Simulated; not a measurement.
# Pd3LuB, PBE0: a self-consistent calculation at fixed positions

Program: an electronic-structure code (development build), plane waves with its own PAW datasets. The cell is strained, with displaced atoms. It was generated, and needn't be a real material.

## Input

Lengths are in Å, energies in eV and positions fractional. Keys for the starting density, mixing and convergence are left out.

```yaml
crystal:
  lattice:
    - [4.134709, -0.040316, -0.024803]
    - [-0.040316, 4.059258, -0.023133]
    - [-0.024803, -0.023133, 4.227968]
  atoms:
    - { symbol: Pd, position: [0.024227, 0.513063, 0.547486] }
    - { symbol: Pd, position: [0.535555, 0.958106, 0.458748] }
    - { symbol: Pd, position: [0.530046, 0.524319, 0.014792] }
    - { symbol: Lu, position: [0.985783, 0.989163, 0.010809] }
    - { symbol: B, position: [0.512675, 0.379068, 0.498731] }
kpoints:
  mp_grid: { grid: [3, 3, 3], shift: [0, 0, 0] }
magnetization:
  spin_polarized: false
scf:
  occupations: { method: fermi_dirac }
hamiltonian:
  pseudopotentials: { kind: paw }
  xc: pbe0
basis:
  ecutwfc: 420
```

## Result

The hybrid ran on the mesh above. Its free energy and density were then corrected to a 4×5×4 mesh, by adding the change that a PBE run showed between the two meshes.

- Free energy: -35812.2309 eV per cell, -7162.4462 eV per atom (its zero depends on the PAW datasets)
- Valence electrons: 82
- k-points at the start of the run: 14
- Spin: not polarised

Electrons near each atom are the smooth valence density's integral over a sphere (radii in Å: Pd 1.40, Lu 1.40, B 1.15). The spheres may overlap, only waves up to 11 Å⁻¹ are summed, and the values aren't ionic charges.

| Atom | Electrons |
|---|---|
| Pd 1 | 17.67 |
| Pd 2 | 17.99 |
| Pd 3 | 17.70 |
| Lu 4 | 22.96 |
| B 5 | 3.71 |

Long-wave Fourier components of the smooth valence density, as its integral over the cell times exp(-iG·r), in electrons:

| h k l | d, Å | Re | Im |
|---|---|---|---|
| 0 0 1 | 4.228 | 4.85 | -2.18 |
| 1 0 0 | 4.134 | 4.21 | 5.60 |
| 0 1 0 | 4.059 | 4.05 | 6.95 |
| 1 0 -1 | 2.974 | 5.36 | -3.40 |
| 0 1 -1 | 2.945 | 5.96 | 6.44 |
| 1 0 1 | 2.938 | 8.30 | 8.95 |
| 1 -1 0 | 2.925 | 7.61 | 5.07 |
| 0 1 1 | 2.911 | 7.36 | -6.17 |
| 1 1 0 | 2.868 | 5.84 | 1.90 |
| 1 -1 -1 | 2.406 | 39.7 | -1.70 |
| 1 -1 1 | 2.405 | 41.5 | -6.73 |
| 1 1 -1 | 2.392 | 41.2 | -1.05 |
| 1 1 1 | 2.356 | 38.9 | -5.15 |
| 0 0 2 | 2.114 | 35.1 | -3.82 |

This state isn't known to be the ground state.
